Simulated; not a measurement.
# Cs4Si2P4, PBE: a self-consistent calculation at fixed positions

Program: an electronic-structure code (development build), plane waves with its own PAW datasets. The cell is strained, with displaced atoms. It was generated, and needn't be a real material.

## Input

Lengths are in Å, energies in eV and positions fractional. Keys for the starting density, mixing and convergence are left out.

```yaml
crystal:
  lattice:
    - [-0.040294, 0.031539, 6.197011]
    - [6.761924, -3.540668, 3.033578]
    - [6.896726, 3.719589, -3.125449]
  atoms:
    - { symbol: Cs, position: [0.32029, 0.024438, 0.671602] }
    - { symbol: Cs, position: [0.673167, 0.973018, 0.315845] }
    - { symbol: Cs, position: [0.182509, 0.678829, 0.01393] }
    - { symbol: Cs, position: [0.832796, 0.314041, 0.981973] }
    - { symbol: Si, position: [0.233317, 0.506946, 0.490287] }
    - { symbol: Si, position: [0.762305, 0.492981, 0.500718] }
    - { symbol: P, position: [0.361757, 0.738817, 0.440017] }
    - { symbol: P, position: [0.66564, 0.246175, 0.575452] }
    - { symbol: P, position: [0.157057, 0.426348, 0.741173] }
    - { symbol: P, position: [0.849822, 0.569689, 0.260396] }
kpoints:
  mp_grid: { grid: [4, 3, 3], shift: [0.0, 0.5, 0.5] }
magnetization:
  spin_polarized: false
scf:
  occupations: { method: fermi_dirac }
  lower_state_search: "off"
hamiltonian:
  pseudopotentials: { kind: paw }
  xc: pbe
basis:
  ecutwfc: 420
```

## Result

- Free energy: -26981.9560 eV per cell, -2698.1956 eV per atom (its zero depends on the PAW datasets)
- Energy extrapolated to zero smearing: -26981.9558 eV per cell
- Valence electrons: 64
- k-points at the start of the run: 19
- Spin: not polarised

Electrons near each atom are the smooth valence density's integral over a sphere (radii in Å: Cs 1.40, Si 1.40, P 1.39). The spheres may overlap, only waves up to 11 Å⁻¹ are summed, and the values aren't ionic charges.

| Atom | Electrons |
|---|---|
| Cs 1 | 6.72 |
| Cs 2 | 6.72 |
| Cs 3 | 6.71 |
| Cs 4 | 6.71 |
| Si 5 | 3.77 |
| Si 6 | 3.82 |
| P 7 | 4.63 |
| P 8 | 4.59 |
| P 9 | 4.69 |
| P 10 | 4.77 |

Long-wave Fourier components of the smooth valence density, as its integral over the cell times exp(-iG·r), in electrons:

| h k l | d, Å | Re | Im |
|---|---|---|---|
| 0 1 1 | 6.827 | 5.62 | -0.16 |
| 0 0 1 | 6.502 | -6.58 | 0.16 |
| 0 1 0 | 6.362 | -5.80 | -0.14 |
| 1 0 -1 | 5.671 | -1.12 | -0.42 |
| 1 1 0 | 5.614 | -0.08 | -0.60 |
| 1 0 0 | 4.746 | 0.47 | -0.08 |
| 1 1 -1 | 4.697 | 0.96 | -0.23 |
| 1 0 -2 | 3.919 | 6.14 | -0.95 |
| 1 1 1 | 3.909 | 7.30 | 1.06 |
| 0 1 2 | 3.907 | -11.7 | -0.66 |
| 1 -1 -1 | 3.885 | -6.52 | 0.50 |
| 1 2 0 | 3.822 | -6.04 | -0.15 |
| 0 2 1 | 3.816 | -10.5 | -0.39 |
| 1 -1 -2 | 3.692 | -0.78 | 0.31 |

This state isn't known to be the ground state.
